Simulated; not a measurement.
# I4F4O8, r2SCAN: a self-consistent calculation at fixed positions

Program: an electronic-structure code (development build), plane waves with its own PAW datasets. The cell is strained, with displaced atoms. It was generated, and needn't be a real material.

## Input

Lengths are in Å, energies in eV and positions fractional. Keys for the starting density, mixing and convergence are left out.

```yaml
crystal:
  lattice:
    - [5.443699, -0.031977, -0.091496]
    - [-0.033299, 5.56497, 0.103928]
    - [-0.129291, 0.141028, 7.86626]
  atoms:
    - { symbol: I, position: [0.208965, 0.593723, 0.156508] }
    - { symbol: I, position: [0.315446, 0.396775, 0.669333] }
    - { symbol: I, position: [0.703551, 0.890469, 0.837205] }
    - { symbol: I, position: [0.796325, 0.095393, 0.314629] }
    - { symbol: F, position: [0.370559, 0.322112, 0.089481] }
    - { symbol: F, position: [0.131774, 0.693198, 0.57848] }
    - { symbol: F, position: [0.84601, 0.176537, 0.917078] }
    - { symbol: F, position: [0.637963, 0.817085, 0.415874] }
    - { symbol: O, position: [0.941482, 0.445087, 0.244023] }
    - { symbol: O, position: [0.558902, 0.548803, 0.741807] }
    - { symbol: O, position: [0.438071, 0.035001, 0.754289] }
    - { symbol: O, position: [0.058954, 0.940599, 0.258451] }
    - { symbol: O, position: [0.100937, 0.662586, 0.951957] }
    - { symbol: O, position: [0.388715, 0.350859, 0.446886] }
    - { symbol: O, position: [0.605027, 0.837212, 0.060307] }
    - { symbol: O, position: [0.897684, 0.153293, 0.547865] }
kpoints:
  mp_grid: { grid: [4, 3, 3], shift: [0.0, 0.0, 0.0] }
magnetization:
  spin_polarized: false
scf:
  occupations: { method: fermi_dirac }
  lower_state_search: "off"
hamiltonian:
  pseudopotentials: { kind: paw }
  xc: r2scan
basis:
  ecutwfc: 500
```

## Result

- Free energy: -37876.5540 eV per cell, -2367.2846 eV per atom (its zero depends on the PAW datasets)
- Energy extrapolated to zero smearing: -37876.5540 eV per cell
- Valence electrons: 144
- k-points at the start of the run: 19
- Spin: not polarised

Electrons near each atom are the smooth valence density's integral over a sphere (radii in Å: I 1.40, F 0.96, O 0.95). The spheres may overlap, only waves up to 11 Å⁻¹ are summed, and the values aren't ionic charges.

| Atom | Electrons |
|---|---|
| I 1 | 16.06 |
| I 2 | 16.03 |
| I 3 | 15.83 |
| I 4 | 15.67 |
| F 5 | 6.78 |
| F 6 | 6.68 |
| F 7 | 6.77 |
| F 8 | 6.74 |
| O 9 | 5.80 |
| O 10 | 5.97 |
| O 11 | 5.84 |
| O 12 | 5.83 |
| O 13 | 5.83 |
| O 14 | 5.69 |
| O 15 | 5.69 |
| O 16 | 5.61 |

Long-wave Fourier components of the smooth valence density, as the integral over the cell of the density times exp(-iG·r), in electrons:

| h k l | d, Å | Re | Im |
|---|---|---|---|
| 0 0 1 | 7.859 | 2.23 | -1.44 |
| 0 1 0 | 5.562 | 0.00 | 1.78 |
| 1 0 0 | 5.441 | -2.15 | 0.99 |
| 0 1 1 | 4.620 | -1.27 | 10.9 |
| 1 0 -1 | 4.544 | -0.48 | 20.9 |
| 0 1 -1 | 4.464 | 0.86 | 11.8 |
| 1 0 1 | 4.406 | 0.62 | -18.2 |
| 0 0 2 | 3.929 | -16.1 | -2.31 |
| 1 -1 0 | 3.911 | 2.35 | 42.2 |
| 1 1 0 | 3.868 | 1.58 | 43.9 |
| 1 -1 -1 | 3.572 | -12.5 | -10.6 |
| 1 1 1 | 3.473 | -6.64 | -9.95 |
| 1 1 -1 | 3.468 | -8.78 | 13.2 |
| 1 -1 1 | 3.435 | -6.78 | 14.6 |

This state isn't known to be the ground state.
